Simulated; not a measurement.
# Bi2SrAl2, a composed functional: a self-consistent calculation at fixed positions

Program: an electronic-structure code (development build), plane waves with its own PAW datasets. The cell is a known structure type with other elements put in, at an estimated volume. It was generated, and needn't be a real material.

## Input

Lengths are in Å, energies in eV and positions fractional. Keys for the starting density, mixing and convergence are left out.

```yaml
crystal:
  lattice:
    - [0.0, 4.522379, 0.0]
    - [4.522379, 0.0, 0.0]
    - [2.261189, 2.261189, -5.673253]
  atoms:
    - { symbol: Bi, position: [0.378, 0.378, 0.244] }
    - { symbol: Bi, position: [0.622, 0.622, 0.756] }
    - { symbol: Sr, position: [0.0, 0.0, 0.0] }
    - { symbol: Al, position: [0.75, 0.25, 0.5] }
    - { symbol: Al, position: [0.25, 0.75, 0.5] }
kpoints:
  mp_grid: { grid: [3, 3, 2], shift: [0, 0, 0] }
magnetization:
  spin_polarized: false
scf:
  occupations: { method: fermi_dirac }
hamiltonian:
  pseudopotentials: { kind: paw }
  xc: { exchange: pbe, correlation: pbe, exx: { coeff: 0.327 } }
basis:
  ecutwfc: 420
```

## Result

The hybrid ran on the mesh above. Its free energy and density were then corrected to a 4×4×3 mesh, by adding the change that a PBE run showed between the two meshes.

- Free energy: -29417.0322 eV per cell, -5883.4064 eV per atom (its zero depends on the PAW datasets)
- Valence electrons: 46
- k-points at the start of the run: 8
- Spin: not polarised

Electrons near each atom are the smooth valence density's integral over a sphere (radii in Å: Bi 1.40, Sr 1.40, Al 1.40). The spheres may overlap, only waves up to 11 Å⁻¹ are summed, and the values aren't ionic charges.

| Atom | Electrons |
|---|---|
| Bi 1 | 13.21 |
| Bi 2 | 13.21 |
| Sr 3 | 8.06 |
| Al 4 | 2.21 |
| Al 5 | 2.21 |

Long-wave Fourier components of the smooth valence density, as its integral over the cell times exp(-iG·r), in electrons:

| h k l | d, Å | Re | Im |
|---|---|---|---|
| 0 0 1 | 5.673 | 4.71 | 0.00 |
| 0 1 0 | 4.201 | -8.85 | 0.00 |
| 0 1 1 | 4.201 | -8.82 | 0.00 |
| 1 0 0 | 4.201 | -8.85 | 0.00 |
| 1 0 1 | 4.201 | -8.82 | 0.00 |
| 1 1 1 | 3.198 | 20.6 | 0.00 |
| 1 -1 0 | 3.198 | 20.6 | 0.00 |
| 0 1 2 | 2.901 | 14.5 | 0.00 |
| 0 1 -1 | 2.901 | 14.5 | 0.00 |
| 1 0 2 | 2.901 | 14.5 | 0.00 |
| 1 0 -1 | 2.901 | 14.5 | 0.00 |
| 0 0 2 | 2.837 | -9.96 | 0.00 |
| 1 1 0 | 2.786 | 5.31 | 0.00 |
| 1 1 2 | 2.786 | 5.35 | 0.00 |

This state isn't known to be the ground state.
